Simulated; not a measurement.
# Cu2H4, r2SCAN0: a self-consistent calculation at fixed positions

Program: an electronic-structure code (development build), plane waves with its own PAW datasets. The cell is a known structure type with other elements put in, at an estimated volume. It was generated, and needn't be a real material.

## Input

Lengths are in Å, energies in eV and positions fractional. Keys for the starting density, mixing and convergence are left out.

```yaml
crystal:
  lattice:
    - [4.415548, 0.0, 0.0]
    - [0.0, 4.415548, 0.0]
    - [0.0, 0.0, 2.923662]
  atoms:
    - { symbol: Cu, position: [0.0, 0.0, 0.0], spin: 1.0 }
    - { symbol: Cu, position: [0.5, 0.5, 0.5], spin: 1.0 }
    - { symbol: H, position: [0.3051, 0.3051, 0.0] }
    - { symbol: H, position: [0.1949, 0.8051, 0.5] }
    - { symbol: H, position: [0.6949, 0.6949, 0.0] }
    - { symbol: H, position: [0.8051, 0.1949, 0.5] }
kpoints:
  mp_grid: { grid: [4, 4, 6], shift: [0, 0, 0] }
magnetization:
  spin_polarized: true
scf:
  occupations: { method: gaussian, width: 0.1589 }
hamiltonian:
  pseudopotentials: { kind: paw }
  xc: r2scan0
basis:
  ecutwfc: 500
```

## Result

- Free energy: -13318.3155 eV per cell, -2219.7192 eV per atom (its zero depends on the PAW datasets)
- Energy extrapolated to zero smearing: -13318.3153 eV per cell
- Valence electrons: 42
- k-points at the start of the run: 24
- Spin: collinear
- Total spin moment of the cell: about -0.6 μB

Electrons near each atom are the smooth valence density's integral over a sphere (radii in Å: Cu 1.40, H 0.66). The spheres may overlap, only waves up to 11 Å⁻¹ are summed, and the values aren't ionic charges. The spin moments are the program's own, from other spheres that don't overlap.

| Atom | Electrons | Spin moment, μB |
|---|---|---|
| Cu 1 | 18.31 | -0.13 |
| Cu 2 | 18.31 | -0.13 |
| H 3 | 0.60 | -0.06 |
| H 4 | 0.60 | -0.06 |
| H 5 | 0.60 | -0.06 |
| H 6 | 0.60 | -0.06 |

Long-wave Fourier components of the smooth valence density, as its integral over the cell times exp(-iG·r), in electrons:

| h k l | d, Å | Re | Im |
|---|---|---|---|
| 1 1 0 | 3.122 | 29.9 | 0.00 |
| 1 -1 0 | 3.122 | 29.9 | 0.00 |
| 0 1 1 | 2.438 | 25.4 | 0.00 |
| 0 1 -1 | 2.438 | 25.4 | 0.00 |
| 1 0 1 | 2.438 | 25.4 | 0.00 |
| 1 0 -1 | 2.438 | 25.4 | 0.00 |
| 0 2 0 | 2.208 | 23.2 | 0.00 |
| 2 0 0 | 2.208 | 23.2 | 0.00 |
| 1 1 1 | 2.134 | -1.61 | 0.00 |
| 1 1 -1 | 2.134 | -1.61 | 0.00 |
| 1 -1 1 | 2.134 | 1.61 | 0.00 |
| 1 -1 -1 | 2.134 | 1.61 | 0.00 |
| 1 2 0 | 1.975 | 0.96 | 0.00 |
| 1 -2 0 | 1.975 | -0.96 | 0.00 |

This state isn't known to be the ground state.
